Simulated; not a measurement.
# Cd2P2S6, r2SCAN: a self-consistent calculation at fixed positions

Program: an electronic-structure code (development build), plane waves with its own PAW datasets. The cell is strained, with displaced atoms. It was generated, and needn't be a real material.

## Input

Lengths are in Å, energies in eV and positions fractional. Keys for the starting density, mixing and convergence are left out.

```yaml
crystal:
  lattice:
    - [2.943562, 5.242577, -0.049561]
    - [-3.082571, 5.322834, 0.007568]
    - [-3.095866, 1.77572, 6.546444]
  atoms:
    - { symbol: Cd, position: [0.297718, 0.347922, 0.997498] }
    - { symbol: Cd, position: [0.636448, 0.708287, 0.033436] }
    - { symbol: P, position: [0.060353, 0.912302, 0.158077] }
    - { symbol: P, position: [0.976254, 0.132715, 0.812904] }
    - { symbol: S, position: [0.765181, 0.124692, 0.287621] }
    - { symbol: S, position: [0.116494, 0.504457, 0.261588] }
    - { symbol: S, position: [0.359644, 0.840254, 0.268805] }
    - { symbol: S, position: [0.264051, 0.78567, 0.770845] }
    - { symbol: S, position: [0.877052, 0.45603, 0.764826] }
    - { symbol: S, position: [0.598245, 0.206724, 0.709469] }
kpoints:
  mp_grid: { grid: [4, 4, 3], shift: [0.0, 0.5, 0.5] }
magnetization:
  spin_polarized: false
scf:
  occupations: { method: fermi_dirac, width: 0.1025 }
  lower_state_search: "off"
hamiltonian:
  pseudopotentials: { kind: paw }
  xc: r2scan
basis:
  ecutwfc: 500
```

## Result

- Free energy: -23488.8194 eV per cell, -2348.8819 eV per atom (its zero depends on the PAW datasets)
- Energy extrapolated to zero smearing: -23488.8194 eV per cell
- Valence electrons: 86
- k-points at the start of the run: 24
- Spin: not polarised

Electrons near each atom are the smooth valence density's integral over a sphere (radii in Å: Cd 1.40, P 1.39, S 1.32). The spheres may overlap, only waves up to 11 Å⁻¹ are summed, and the values aren't ionic charges.

| Atom | Electrons |
|---|---|
| Cd 1 | 18.75 |
| Cd 2 | 18.64 |
| P 3 | 5.91 |
| P 4 | 6.16 |
| S 5 | 5.33 |
| S 6 | 5.41 |
| S 7 | 5.92 |
| S 8 | 5.45 |
| S 9 | 6.06 |
| S 10 | 5.32 |

Long-wave Fourier components of the smooth valence density, as the integral over the cell of the density times exp(-iG·r), in electrons:

| h k l | d, Å | Re | Im |
|---|---|---|---|
| 0 0 1 | 6.524 | 37.0 | -3.24 |
| 0 1 1 | 5.126 | -3.69 | 1.34 |
| 1 1 0 | 5.109 | -8.78 | -1.37 |
| 1 0 0 | 4.977 | -9.63 | -4.79 |
| 0 1 0 | 4.632 | -9.98 | 1.33 |
| 1 1 1 | 4.632 | -15.4 | 0.67 |
| 1 0 -1 | 4.612 | -9.94 | -6.29 |
| 0 1 2 | 3.615 | -6.08 | 2.41 |
| 1 1 -1 | 3.604 | -16.8 | -4.97 |
| 1 0 1 | 3.520 | -11.9 | -3.53 |
| 0 0 2 | 3.262 | 8.03 | -3.43 |
| 1 0 -2 | 3.152 | -19.1 | -7.70 |
| 1 1 2 | 3.132 | -22.3 | 4.38 |
| 0 1 -1 | 3.129 | -17.2 | 4.33 |

This state isn't known to be the ground state.
